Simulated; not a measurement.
# IrF6Ba2, r2SCAN: a self-consistent calculation at fixed positions

Program: an electronic-structure code (development build), plane waves with its own PAW datasets. The cell is a crystal's, with a point defect. It was generated, and needn't be a real material.

## Input

Lengths are in Å, energies in eV and positions fractional. Keys for the starting density, mixing and convergence are left out.

```yaml
crystal:
  lattice:
    - [-0.00045, 4.399875, 4.400765]
    - [4.399001, 0.000126, 4.400189]
    - [4.398775, 4.399072, 0.000353]
  atoms:
    - { symbol: Ir, position: [0.991719, 0.033761, 0.037444] }
    - { symbol: F, position: [0.754155, 0.226765, 0.281683] }
    - { symbol: F, position: [0.220189, 0.748305, 0.243867] }
    - { symbol: F, position: [0.222384, 0.763294, 0.772218] }
    - { symbol: F, position: [0.77882, 0.239561, 0.74923] }
    - { symbol: F, position: [0.217712, 0.247987, 0.73952] }
    - { symbol: F, position: [0.780359, 0.741144, 0.238632] }
    - { symbol: Ba, position: [0.270123, 0.233097, 0.261824] }
    - { symbol: Ba, position: [0.718656, 0.758208, 0.716334] }
kpoints:
  mp_grid: { grid: [4, 4, 4], shift: [0.0, 0.0, 0.0] }
magnetization:
  spin_polarized: false
scf:
  occupations: { method: fermi_dirac }
  lower_state_search: "off"
hamiltonian:
  pseudopotentials: { kind: paw }
  xc: r2scan
basis:
  ecutwfc: 500
```

## Result

- Free energy: -28742.5621 eV per cell, -3193.6180 eV per atom (its zero depends on the PAW datasets)
- Energy extrapolated to zero smearing: -28742.4701 eV per cell
- Valence electrons: 79
- k-points at the start of the run: 36
- Spin: not polarised

Electrons near each atom are the smooth valence density's integral over a sphere (radii in Å: Ir 1.40, F 0.96, Ba 1.40). The spheres may overlap, only waves up to 11 Å⁻¹ are summed, and the values aren't ionic charges.

| Atom | Electrons |
|---|---|
| Ir 1 | 16.14 |
| F 2 | 6.77 |
| F 3 | 6.75 |
| F 4 | 6.67 |
| F 5 | 6.68 |
| F 6 | 6.74 |
| F 7 | 6.68 |
| Ba 8 | 7.24 |
| Ba 9 | 7.24 |

Long-wave Fourier components of the smooth valence density, as its integral over the cell times exp(-iG·r), in electrons:

| h k l | d, Å | Re | Im |
|---|---|---|---|
| 1 0 0 | 5.081 | 17.9 | 0.79 |
| 1 1 1 | 5.080 | 19.7 | -4.40 |
| 0 1 0 | 5.080 | 16.0 | -2.79 |
| 0 0 1 | 5.080 | 11.4 | -3.22 |
| 1 1 0 | 4.400 | 14.3 | -1.42 |
| 1 0 1 | 4.399 | 14.8 | -4.08 |
| 0 1 1 | 4.399 | 13.4 | -2.92 |
| 2 1 1 | 3.111 | 6.47 | -4.11 |
| 1 0 -1 | 3.111 | 6.34 | 0.48 |
| 1 -1 0 | 3.111 | 6.05 | 2.39 |
| 1 2 1 | 3.111 | 4.37 | -4.84 |
| 0 1 -1 | 3.111 | 5.90 | 2.38 |
| 1 1 2 | 3.111 | 3.93 | -1.11 |
| 2 1 0 | 2.654 | 10.4 | -0.73 |

This state isn't known to be the ground state.
